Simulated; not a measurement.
# Cu4Ca2S4, r2SCAN: a self-consistent calculation at fixed positions

Program: an electronic-structure code (development build), plane waves with its own PAW datasets. The cell is strained, with displaced atoms. It was generated, and needn't be a real material.

## Input

Lengths are in Å, energies in eV and positions fractional. Keys for the starting density, mixing and convergence are left out.

```yaml
crystal:
  lattice:
    - [5.977775, 3.449685, 0.006565]
    - [-1.959682, 3.392685, 0.017276]
    - [-0.008866, 0.027908, 6.467591]
  atoms:
    - { symbol: Cu, position: [0.135694, 0.514312, 0.39755] }
    - { symbol: Cu, position: [0.660819, 0.037466, 0.377703] }
    - { symbol: Cu, position: [0.315436, 0.033219, 0.681863] }
    - { symbol: Cu, position: [0.839482, 0.441109, 0.655436] }
    - { symbol: Ca, position: [0.01435, 0.922698, 0.009531] }
    - { symbol: Ca, position: [0.513181, 0.511148, 0.974551] }
    - { symbol: S, position: [0.179184, 0.471047, 0.698186] }
    - { symbol: S, position: [0.637998, 0.012763, 0.747974] }
    - { symbol: S, position: [0.348165, 0.942414, 0.253117] }
    - { symbol: S, position: [0.869808, 0.497137, 0.253643] }
kpoints:
  mp_grid: { grid: [3, 5, 3], shift: [0.5, 0.0, 0.5] }
magnetization:
  spin_polarized: false
scf:
  occupations: { method: fermi_dirac }
  lower_state_search: "off"
hamiltonian:
  pseudopotentials: { kind: paw }
  xc: r2scan
basis:
  ecutwfc: 500
```

## Result

- Free energy: -33800.2437 eV per cell, -3380.0244 eV per atom (its zero depends on the PAW datasets)
- Energy extrapolated to zero smearing: -33800.2437 eV per cell
- Valence electrons: 120
- k-points at the start of the run: 23
- Spin: not polarised

Electrons near each atom are the smooth valence density's integral over a sphere (radii in Å: Cu 1.40, Ca 1.40, S 1.32). The spheres may overlap, only waves up to 11 Å⁻¹ are summed, and the values aren't ionic charges.

| Atom | Electrons |
|---|---|
| Cu 1 | 19.26 |
| Cu 2 | 18.50 |
| Cu 3 | 19.09 |
| Cu 4 | 18.57 |
| Ca 5 | 8.54 |
| Ca 6 | 8.57 |
| S 7 | 6.08 |
| S 8 | 5.57 |
| S 9 | 5.44 |
| S 10 | 5.64 |

Long-wave Fourier components of the smooth valence density, as its integral over the cell times exp(-iG·r), in electrons:

| h k l | d, Å | Re | Im |
|---|---|---|---|
| 1 0 0 | 6.902 | 4.03 | -0.84 |
| 0 0 1 | 6.467 | -29.4 | 8.35 |
| 1 0 1 | 4.724 | -0.79 | -2.78 |
| 1 0 -1 | 4.715 | -9.60 | 1.70 |
| 0 1 0 | 3.918 | -0.58 | -7.54 |
| 2 0 0 | 3.451 | -17.5 | -5.47 |
| 1 -1 0 | 3.408 | -34.2 | -5.07 |
| 1 1 0 | 3.407 | -20.7 | 0.50 |
| 0 1 1 | 3.364 | 11.5 | 9.02 |
| 0 1 -1 | 3.338 | -4.20 | 9.66 |
| 0 0 2 | 3.234 | -10.6 | 3.76 |
| 2 0 1 | 3.047 | -3.05 | -1.20 |
| 2 0 -1 | 3.042 | 54.0 | 17.2 |
| 1 1 1 | 3.025 | 57.4 | -7.50 |

This state isn't known to be the ground state.
